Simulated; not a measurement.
# NbCrF6, r2SCAN +U: a self-consistent calculation at fixed positions

Program: an electronic-structure code (development build), plane waves with its own PAW datasets. The cell matches entry 4030623 of the Crystallography Open Database, at 1.015 times its volume per atom.

## Input

Lengths are in Å, energies in eV and positions fractional. Keys for the starting density, mixing and convergence are left out.

```yaml
crystal:
  lattice:
    - [-2.78405605, 2.78405605, 4.24779354]
    - [2.78405605, -2.78405605, 4.24779354]
    - [2.78405605, 2.78405605, -4.24779354]
  atoms:
    - { symbol: Nb, position: [0.0, 0.0, 0.0] }
    - { symbol: Cr, position: [0.5, 0.5, 0.0] }
    - { symbol: F, position: [0.244, 0.244, 0.488] }
    - { symbol: F, position: [0.244, 0.756, 0.0] }
    - { symbol: F, position: [0.756, 0.756, 0.512] }
    - { symbol: F, position: [0.756, 0.244, 0.0] }
    - { symbol: F, position: [0.216, 0.216, 0.0] }
    - { symbol: F, position: [0.784, 0.784, 0.0] }
kpoints:
  mp_grid: { grid: [4, 4, 5], shift: [0.5, 0.5, 0.5] }
magnetization:
  spin_polarized: true
scf:
  occupations: { method: fermi_dirac }
hamiltonian:
  pseudopotentials: { kind: paw }
  xc: r2scan
  hubbard:
    projectors: all-electron-ortho-atomic
    sites: [{ species: Cr, l: d, u: 2.28, j: 0.68 }]
basis:
  ecutwfc: 500
```

## Result

- Free energy: -12810.7711 eV per cell, -1601.3464 eV per atom (its zero depends on the PAW datasets)
- Energy extrapolated to zero smearing: -12810.7597 eV per cell
- Valence electrons: 69
- k-points at the start of the run: 26
- Spin: collinear
- Total spin moment of the cell: about 3.0 μB

Electrons near each atom are the smooth valence density's integral over a sphere (radii in Å: Nb 1.40, Cr 1.40, F 0.96). The spheres may overlap, only waves up to 11 Å⁻¹ are summed, and the values aren't ionic charges. The spin moments are the program's own, from other spheres that don't overlap.

| Atom | Electrons | Spin moment, μB |
|---|---|---|
| Nb 1 | 12.65 | -0.39 |
| Cr 2 | 13.16 | 3.17 |
| F 3 | 6.83 | -0.02 |
| F 4 | 6.83 | -0.02 |
| F 5 | 6.83 | -0.02 |
| F 6 | 6.83 | -0.02 |
| F 7 | 6.82 | 0.03 |
| F 8 | 6.82 | 0.03 |

Eigenvalues of the Hubbard occupation matrices (spin up; spin down):

- Cr 2 3d: 0.16 0.96 0.98 0.98 0.98; 0.02 0.02 0.05 0.07 0.12

Long-wave Fourier components of the smooth valence density, as its integral over the cell times exp(-iG·r), in electrons:

| h k l | d, Å | Re | Im |
|---|---|---|---|
| 0 1 0 | 4.657 | 1.60 | 0.00 |
| 0 1 -1 | 4.657 | 1.60 | 0.00 |
| 1 0 0 | 4.657 | 1.60 | 0.00 |
| 1 0 -1 | 4.657 | 1.60 | 0.00 |
| 1 1 -1 | 4.248 | 33.5 | 0.00 |
| 0 0 1 | 3.937 | 31.3 | 0.00 |
| 1 -1 0 | 3.937 | 31.3 | 0.00 |
| 0 2 -1 | 2.888 | 5.73 | 0.00 |
| 1 1 0 | 2.888 | 5.73 | 0.00 |
| 1 1 -2 | 2.888 | 5.73 | 0.00 |
| 2 0 -1 | 2.888 | 5.73 | 0.00 |
| 1 -1 1 | 2.784 | 4.55 | 0.00 |
| 1 -1 -1 | 2.784 | 4.55 | 0.00 |
| 1 2 -2 | 2.524 | -7.92 | 0.00 |

This state isn't known to be the ground state.
